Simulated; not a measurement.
# Cu3P2O8, PBE: a self-consistent calculation at fixed positions

Program: an electronic-structure code (development build), plane waves with its own PAW datasets. The cell is strained, with displaced atoms. It was generated, and needn't be a real material.

## Input

Lengths are in Å, energies in eV and positions fractional. Keys for the starting density, mixing and convergence are left out.

```yaml
crystal:
  lattice:
    - [4.939517, -0.027655, -0.066419]
    - [1.940068, 4.913403, -0.035312]
    - [0.238525, 1.874507, 5.813683]
  atoms:
    - { symbol: Cu, position: [0.983209, 0.021382, 0.009925] }
    - { symbol: Cu, position: [0.280469, 0.230276, 0.317642] }
    - { symbol: Cu, position: [0.725808, 0.746072, 0.6791] }
    - { symbol: P, position: [0.351509, 0.352859, 0.760644] }
    - { symbol: P, position: [0.659071, 0.628278, 0.234956] }
    - { symbol: O, position: [0.852822, 0.351034, 0.336852] }
    - { symbol: O, position: [0.105229, 0.665747, 0.67324] }
    - { symbol: O, position: [0.340857, 0.65687, 0.164798] }
    - { symbol: O, position: [0.717241, 0.335309, 0.851407] }
    - { symbol: O, position: [0.226044, 0.200591, 0.994782] }
    - { symbol: O, position: [0.792718, 0.749208, 0.019854] }
    - { symbol: O, position: [0.407274, 0.147983, 0.613943] }
    - { symbol: O, position: [0.654283, 0.850884, 0.350714] }
kpoints:
  mp_grid: { grid: [4, 4, 3], shift: [0.5, 0.0, 0.5] }
magnetization:
  spin_polarized: false
scf:
  occupations: { method: fermi_dirac }
  lower_state_search: "off"
hamiltonian:
  pseudopotentials: { kind: paw }
  xc: pbe
basis:
  ecutwfc: 420
```

## Result

- Free energy: -25921.3218 eV per cell, -1993.9478 eV per atom (its zero depends on the PAW datasets)
- Energy extrapolated to zero smearing: -25921.2131 eV per cell
- Valence electrons: 115
- k-points at the start of the run: 24
- Spin: not polarised

Electrons near each atom are the smooth valence density's integral over a sphere (radii in Å: Cu 1.40, P 1.39, O 0.95). The spheres may overlap, only waves up to 11 Å⁻¹ are summed, and the values aren't ionic charges.

| Atom | Electrons |
|---|---|
| Cu 1 | 19.65 |
| Cu 2 | 18.93 |
| Cu 3 | 19.17 |
| P 4 | 7.76 |
| P 5 | 10.55 |
| O 6 | 6.05 |
| O 7 | 5.83 |
| O 8 | 5.81 |
| O 9 | 5.71 |
| O 10 | 5.87 |
| O 11 | 5.92 |
| O 12 | 5.93 |
| O 13 | 5.92 |

Long-wave Fourier components of the smooth valence density, as its integral over the cell times exp(-iG·r), in electrons:

| h k l | d, Å | Re | Im |
|---|---|---|---|
| 0 0 1 | 5.820 | 7.51 | -2.83 |
| 0 1 0 | 4.689 | 10.7 | -1.80 |
| 1 0 0 | 4.585 | 5.77 | 5.07 |
| 0 1 1 | 4.359 | -6.52 | -4.55 |
| 1 1 0 | 4.135 | -24.6 | -2.75 |
| 1 0 -1 | 3.774 | 38.8 | -0.41 |
| 1 1 1 | 3.713 | 21.3 | -3.28 |
| 1 0 1 | 3.451 | -1.05 | 2.24 |
| 0 1 -1 | 3.205 | 29.7 | 0.73 |
| 1 1 -1 | 3.108 | 35.3 | -2.07 |
| 0 0 2 | 2.910 | -7.08 | -2.48 |
| 0 1 2 | 2.901 | 49.2 | -4.58 |
| 1 -1 0 | 2.800 | 39.6 | -2.06 |
| 1 -1 -1 | 2.796 | 3.82 | 7.36 |

This state isn't known to be the ground state.
